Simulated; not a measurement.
# Bi4Pr2Ni2, a composed functional: a self-consistent calculation at fixed positions

Program: an electronic-structure code (development build), plane waves with its own PAW datasets. The cell is a known structure type with other elements put in, then strained and with its atoms displaced. It was generated, and needn't be a real material.

## Input

Lengths are in Å, energies in eV and positions fractional. Keys for the starting density, mixing and convergence are left out.

```yaml
crystal:
  lattice:
    - [4.636482, 0.156633, 0.219866]
    - [0.156633, 4.539334, -0.043727]
    - [0.46929, -0.093333, 9.774413]
  atoms:
    - { symbol: Bi, position: [0.289969, 0.238866, 0.819056] }
    - { symbol: Bi, position: [0.795201, 0.751234, 0.174485] }
    - { symbol: Pr, position: [0.734305, 0.747505, 0.736498] }
    - { symbol: Pr, position: [0.194823, 0.283753, 0.259774] }
    - { symbol: Bi, position: [0.749826, 0.276222, 0.513356] }
    - { symbol: Bi, position: [0.19441, 0.744042, 0.490022] }
    - { symbol: Ni, position: [0.699202, 0.299179, 0.001076] }
    - { symbol: Ni, position: [0.259011, 0.753695, 0.991877] }
kpoints:
  mp_grid: { grid: [4, 4, 2], shift: [0.5, 0.0, 0.0] }
magnetization:
  spin_polarized: false
scf:
  occupations: { method: methfessel_paxton, width: 0.1401 }
  lower_state_search: standard
hamiltonian:
  pseudopotentials: { kind: paw }
  xc: { exchange: r2scan, correlation: pbe }
basis:
  ecutwfc: 500
```

## Result

- Free energy: -75220.4855 eV per cell, -9402.5607 eV per atom (its zero depends on the PAW datasets)
- Energy extrapolated to zero smearing: -75220.4841 eV per cell
- Valence electrons: 122
- k-points at the start of the run: 16
- Spin: not polarised

Electrons near each atom are the smooth valence density's integral over a sphere (radii in Å: Bi 1.40, Pr 1.40, Ni 1.38). The spheres may overlap, only waves up to 11 Å⁻¹ are summed, and the values aren't ionic charges.

| Atom | Electrons |
|---|---|
| Bi 1 | 12.95 |
| Bi 2 | 12.99 |
| Pr 3 | 10.47 |
| Pr 4 | 10.45 |
| Bi 5 | 13.01 |
| Bi 6 | 13.00 |
| Ni 7 | 17.26 |
| Ni 8 | 17.31 |

Long-wave Fourier components of the smooth valence density, as its integral over the cell times exp(-iG·r), in electrons:

| h k l | d, Å | Re | Im |
|---|---|---|---|
| 0 0 1 | 9.739 | 17.6 | 1.30 |
| 0 0 2 | 4.870 | 22.7 | -0.06 |
| 1 0 0 | 4.612 | 0.40 | 0.29 |
| 0 1 0 | 4.530 | -7.80 | 1.15 |
| 1 0 1 | 4.333 | -7.31 | -10.3 |
| 0 1 -1 | 4.146 | -5.46 | -1.35 |
| 0 1 1 | 4.071 | 1.89 | 2.82 |
| 1 0 -1 | 4.021 | -11.3 | 7.33 |
| 1 0 2 | 3.522 | 16.4 | -2.98 |
| 0 1 -2 | 3.357 | -16.4 | 0.67 |
| 1 1 0 | 3.351 | 15.6 | 3.41 |
| 0 1 2 | 3.278 | 6.61 | 1.75 |
| 0 0 3 | 3.246 | -2.55 | 1.47 |
| 1 1 1 | 3.221 | 6.59 | -0.45 |

This state isn't known to be the ground state.
